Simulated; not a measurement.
# S8Mg2Sc4, PBE: a self-consistent calculation at fixed positions

Program: an electronic-structure code (development build), plane waves with its own PAW datasets. The cell is a slab in vacuum. It was generated, and needn't be a real material.

## Input

Lengths are in Å, energies in eV and positions fractional. Keys for the starting density, mixing and convergence are left out.

```yaml
crystal:
  lattice:
    - [8.012806, 0.0, 0.0]
    - [-3.975724, 6.58935, 0.0]
    - [0.0, 0.0, 13.562413]
  atoms:
    - { symbol: S, position: [0.001335, 0.520467, 0.197801] }
    - { symbol: S, position: [0.9759, 0.008753, 0.221184] }
    - { symbol: S, position: [0.495425, 0.001795, 0.218143] }
    - { symbol: S, position: [0.822221, 0.17867, 0.432784] }
    - { symbol: S, position: [0.326499, 0.719651, 0.421018] }
    - { symbol: S, position: [0.306743, 0.167525, 0.425946] }
    - { symbol: S, position: [0.479833, 0.551206, 0.219167] }
    - { symbol: S, position: [0.829325, 0.714278, 0.404217] }
    - { symbol: Mg, position: [0.987467, 0.038232, 0.03086] }
    - { symbol: Mg, position: [0.631506, 0.334185, 0.144039] }
    - { symbol: Sc, position: [0.652209, 0.857055, 0.314592] }
    - { symbol: Sc, position: [0.304231, 0.69766, 0.072611] }
    - { symbol: Sc, position: [0.142527, 0.352036, 0.309504] }
    - { symbol: Sc, position: [0.146542, 0.853939, 0.317393] }
kpoints:
  mp_grid: { grid: [3, 3, 1], shift: [0.5, 0.5, 0.0] }
magnetization:
  spin_polarized: false
scf:
  occupations: { method: fermi_dirac }
  lower_state_search: "off"
hamiltonian:
  pseudopotentials: { kind: paw }
  xc: pbe
basis:
  ecutwfc: 420
```

## Result

- Free energy: -19617.9196 eV per cell, -1401.2800 eV per atom (its zero depends on the PAW datasets)
- Energy extrapolated to zero smearing: -19617.7256 eV per cell
- Valence electrons: 112
- k-points at the start of the run: 5
- Spin: not polarised

Electrons near each atom are the smooth valence density's integral over a sphere (radii in Å: S 1.32, Mg 1.40, Sc 1.40). The spheres may overlap, only waves up to 11 Å⁻¹ are summed, and the values aren't ionic charges.

| Atom | Electrons |
|---|---|
| S 1 | 5.29 |
| S 2 | 5.40 |
| S 3 | 5.34 |
| S 4 | 5.02 |
| S 5 | 5.19 |
| S 6 | 5.04 |
| S 7 | 5.31 |
| S 8 | 5.15 |
| Mg 9 | 8.68 |
| Mg 10 | 8.74 |
| Sc 11 | 9.70 |
| Sc 12 | 9.21 |
| Sc 13 | 9.38 |
| Sc 14 | 9.56 |

Long-wave Fourier components of the smooth valence density, as its integral over the cell times exp(-iG·r), in electrons:

| h k l | d, Å | Re | Im |
|---|---|---|---|
| 0 0 1 | 13.562 | -3.12 | -76.9 |
| 1 0 0 | 6.861 | 6.65 | -9.10 |
| 1 -1 0 | 6.832 | 0.58 | 11.6 |
| 0 0 2 | 6.781 | -15.4 | 8.78 |
| 0 1 0 | 6.589 | 10.2 | 9.15 |
| 1 0 1 | 6.122 | -4.76 | -1.45 |
| 1 0 -1 | 6.122 | 5.30 | 1.40 |
| 1 -1 1 | 6.102 | 5.66 | 0.97 |
| 1 -1 -1 | 6.102 | -7.72 | -1.46 |
| 0 1 1 | 5.927 | 4.61 | -5.66 |
| 0 1 -1 | 5.927 | -9.43 | 1.36 |
| 1 0 2 | 4.823 | 8.37 | 6.33 |
| 1 0 -2 | 4.823 | -0.22 | -9.69 |
| 1 -1 2 | 4.813 | -5.31 | 7.84 |

This state isn't known to be the ground state.
